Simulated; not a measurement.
# Pb2V6, a composed functional: a self-consistent calculation at fixed positions

Program: an electronic-structure code (development build), plane waves with its own PAW datasets. The cell is strained, with displaced atoms. It was generated, and needn't be a real material.

## Input

Lengths are in Å, energies in eV and positions fractional. Keys for the starting density, mixing and convergence are left out.

```yaml
crystal:
  lattice:
    - [4.984959, -0.087722, 0.016402]
    - [-0.087722, 4.897919, -0.030669]
    - [0.016402, -0.030669, 5.096872]
  atoms:
    - { symbol: Pb, position: [0.005016, 0.007973, 0.986986] }
    - { symbol: Pb, position: [0.514838, 0.489059, 0.47235] }
    - { symbol: V, position: [0.245339, 0.02731, 0.485842] }
    - { symbol: V, position: [0.502326, 0.774727, 0.005659] }
    - { symbol: V, position: [0.765222, 0.993379, 0.491752] }
    - { symbol: V, position: [0.493974, 0.253738, 0.982403] }
    - { symbol: V, position: [0.977688, 0.460089, 0.728535] }
    - { symbol: V, position: [0.001634, 0.499009, 0.266453] }
kpoints:
  mp_grid: { grid: [2, 2, 2], shift: [0, 0, 0] }
magnetization:
  spin_polarized: false
scf:
  occupations: { method: methfessel_paxton, width: 0.2369 }
hamiltonian:
  pseudopotentials: { kind: paw }
  xc:
    exchange: pbe
    correlation: pbe
    exx: { coeff: 0.113, omega: 0.313 }
basis:
  ecutwfc: 420
```

## Result

The hybrid ran on the mesh above. Its free energy and density were then corrected to a 4×4×4 mesh, by adding the change that a PBE run showed between the two meshes.

- Free energy: -41283.9216 eV per cell, -5160.4902 eV per atom (its zero depends on the PAW datasets)
- Valence electrons: 106
- k-points at the start of the run: 8
- Spin: not polarised

Electrons near each atom are the smooth valence density's integral over a sphere (radii in Å: Pb 1.40, V 1.40). The spheres may overlap, only waves up to 11 Å⁻¹ are summed, and the values aren't ionic charges.

| Atom | Electrons |
|---|---|
| Pb 1 | 12.55 |
| Pb 2 | 12.57 |
| V 3 | 12.36 |
| V 4 | 12.29 |
| V 5 | 12.37 |
| V 6 | 12.38 |
| V 7 | 12.37 |
| V 8 | 12.35 |

Long-wave Fourier components of the smooth valence density, as the integral over the cell of the density times exp(-iG·r), in electrons:

| h k l | d, Å | Re | Im |
|---|---|---|---|
| 0 0 1 | 5.096 | -2.53 | -1.77 |
| 1 0 0 | 4.982 | 1.33 | 1.79 |
| 0 1 0 | 4.895 | 1.62 | -5.60 |
| 1 0 1 | 3.574 | -6.27 | -0.12 |
| 1 -1 0 | 3.555 | 1.20 | -0.04 |
| 0 1 -1 | 3.552 | -1.13 | 0.45 |
| 1 0 -1 | 3.552 | -3.17 | -2.79 |
| 0 1 1 | 3.509 | 5.68 | 2.79 |
| 1 1 0 | 3.432 | -3.13 | -4.18 |
| 1 -1 1 | 2.934 | -1.39 | 0.31 |
| 1 -1 -1 | 2.898 | -1.21 | 1.66 |
| 1 1 -1 | 2.852 | -0.54 | -0.10 |
| 1 1 1 | 2.841 | 2.74 | 0.12 |
| 0 0 2 | 2.548 | 26.7 | 5.80 |

This state isn't known to be the ground state.
